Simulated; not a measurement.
# Sb3Ti2Cu, r2SCAN: a self-consistent calculation at fixed positions

Program: an electronic-structure code (development build), plane waves with its own PAW datasets. The cell is strained, with displaced atoms. It was generated, and needn't be a real material.

## Input

Lengths are in Å, energies in eV and positions fractional. Keys for the starting density, mixing and convergence are left out.

```yaml
crystal:
  lattice:
    - [3.935258, 0.015357, -0.021172]
    - [0.015357, 3.89688, -0.020892]
    - [-0.046644, -0.046027, 8.638557]
  atoms:
    - { symbol: Sb, position: [0.032117, 0.541481, 0.389319] }
    - { symbol: Sb, position: [0.450163, 0.976541, 0.607218] }
    - { symbol: Ti, position: [0.975974, 0.563124, 0.783236] }
    - { symbol: Ti, position: [0.488812, 0.002859, 0.303912] }
    - { symbol: Sb, position: [0.467232, 0.503486, 0.005561] }
    - { symbol: Cu, position: [0.032732, 0.026297, 0.99153] }
kpoints:
  mp_grid: { grid: [5, 5, 2], shift: [0.0, 0.5, 0.5] }
magnetization:
  spin_polarized: false
scf:
  occupations: { method: fermi_dirac, width: 0.1176 }
  lower_state_search: "off"
hamiltonian:
  pseudopotentials: { kind: paw }
  xc: r2scan
basis:
  ecutwfc: 500
```

## Result

- Free energy: -31137.9289 eV per cell, -5189.6548 eV per atom (its zero depends on the PAW datasets)
- Energy extrapolated to zero smearing: -31137.8126 eV per cell
- Valence electrons: 88
- k-points at the start of the run: 25
- Spin: not polarised

Electrons near each atom are the smooth valence density's integral over a sphere (radii in Å: Sb 1.40, Ti 1.40, Cu 1.40). The spheres may overlap, only waves up to 11 Å⁻¹ are summed, and the values aren't ionic charges.

| Atom | Electrons |
|---|---|
| Sb 1 | 13.20 |
| Sb 2 | 13.17 |
| Ti 3 | 10.70 |
| Ti 4 | 10.75 |
| Sb 5 | 13.25 |
| Cu 6 | 18.57 |

Long-wave Fourier components of the smooth valence density, as its integral over the cell times exp(-iG·r), in electrons:

| h k l | d, Å | Re | Im |
|---|---|---|---|
| 0 0 1 | 8.638 | 9.27 | 0.67 |
| 0 0 2 | 4.319 | 16.9 | 10.6 |
| 1 0 0 | 3.935 | 5.45 | -10.3 |
| 0 1 0 | 3.897 | 6.10 | 5.15 |
| 1 0 -1 | 3.595 | 10.8 | -5.27 |
| 1 0 1 | 3.567 | 8.73 | 3.61 |
| 0 1 -1 | 3.566 | 2.92 | -3.44 |
| 0 1 1 | 3.538 | -1.70 | -6.11 |
| 1 0 -2 | 2.924 | 5.12 | -23.1 |
| 0 1 -2 | 2.909 | 8.06 | 8.70 |
| 1 0 2 | 2.893 | 3.54 | 10.7 |
| 0 0 3 | 2.879 | 32.5 | -0.34 |
| 0 1 2 | 2.878 | 4.61 | -16.4 |
| 1 1 0 | 2.780 | -6.93 | -2.30 |

This state isn't known to be the ground state.
